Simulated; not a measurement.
# Ca3AsO, a composed functional: a self-consistent calculation at fixed positions

Program: an electronic-structure code (development build), plane waves with its own PAW datasets. The cell is a known structure type with other elements put in, at an estimated volume. It was generated, and needn't be a real material.

## Input

Lengths are in Å, energies in eV and positions fractional. Keys for the starting density, mixing and convergence are left out.

```yaml
crystal:
  lattice:
    - [4.804888, 0.0, 0.0]
    - [0.0, 4.804888, 0.0]
    - [0.0, 0.0, 4.804888]
  atoms:
    - { symbol: Ca, position: [0.5, 0.0, 0.0] }
    - { symbol: Ca, position: [0.0, 0.5, 0.0] }
    - { symbol: Ca, position: [0.0, 0.0, 0.5] }
    - { symbol: As, position: [0.5, 0.5, 0.5] }
    - { symbol: O, position: [0.0, 0.0, 0.0] }
kpoints:
  mp_grid: { grid: [2, 2, 2], shift: [0, 0, 0] }
magnetization:
  spin_polarized: false
scf:
  occupations: { method: fermi_dirac }
hamiltonian:
  pseudopotentials: { kind: paw }
  xc:
    exchange: pbe
    correlation: pbe
    exx: { coeff: 0.377, omega: 0.114 }
basis:
  ecutwfc: 420
```

## Result

The hybrid ran on the mesh above. Its free energy and density were then corrected to a 4×4×4 mesh, by adding the change that a PBE run showed between the two meshes.

- Free energy: -10884.6846 eV per cell, -2176.9369 eV per atom (its zero depends on the PAW datasets)
- Valence electrons: 51
- k-points at the start of the run: 4
- Spin: not polarised

Electrons near each atom are the smooth valence density's integral over a sphere (radii in Å: Ca 1.40, As 1.40, O 0.95). The spheres may overlap, only waves up to 11 Å⁻¹ are summed, and the values aren't ionic charges.

| Atom | Electrons |
|---|---|
| Ca 1 | 8.45 |
| Ca 2 | 8.45 |
| Ca 3 | 8.45 |
| As 4 | 13.94 |
| O 5 | 5.72 |

Long-wave Fourier components of the smooth valence density, as its integral over the cell times exp(-iG·r), in electrons:

| h k l | d, Å | Re | Im |
|---|---|---|---|
| 0 0 1 | 4.805 | 0.20 | 0.00 |
| 0 1 0 | 4.805 | 0.20 | 0.00 |
| 1 0 0 | 4.805 | 0.20 | 0.00 |
| 0 1 1 | 3.398 | 9.65 | 0.00 |
| 0 1 -1 | 3.398 | 9.65 | 0.00 |
| 1 0 1 | 3.398 | 9.65 | 0.00 |
| 1 0 -1 | 3.398 | 9.65 | 0.00 |
| 1 1 0 | 3.398 | 9.65 | 0.00 |
| 1 -1 0 | 3.398 | 9.65 | 0.00 |
| 1 1 1 | 2.774 | -20.7 | 0.00 |
| 1 1 -1 | 2.774 | -20.7 | 0.00 |
| 1 -1 1 | 2.774 | -20.7 | 0.00 |
| 1 -1 -1 | 2.774 | -20.7 | 0.00 |
| 0 0 2 | 2.402 | 26.0 | 0.00 |

This state isn't known to be the ground state.
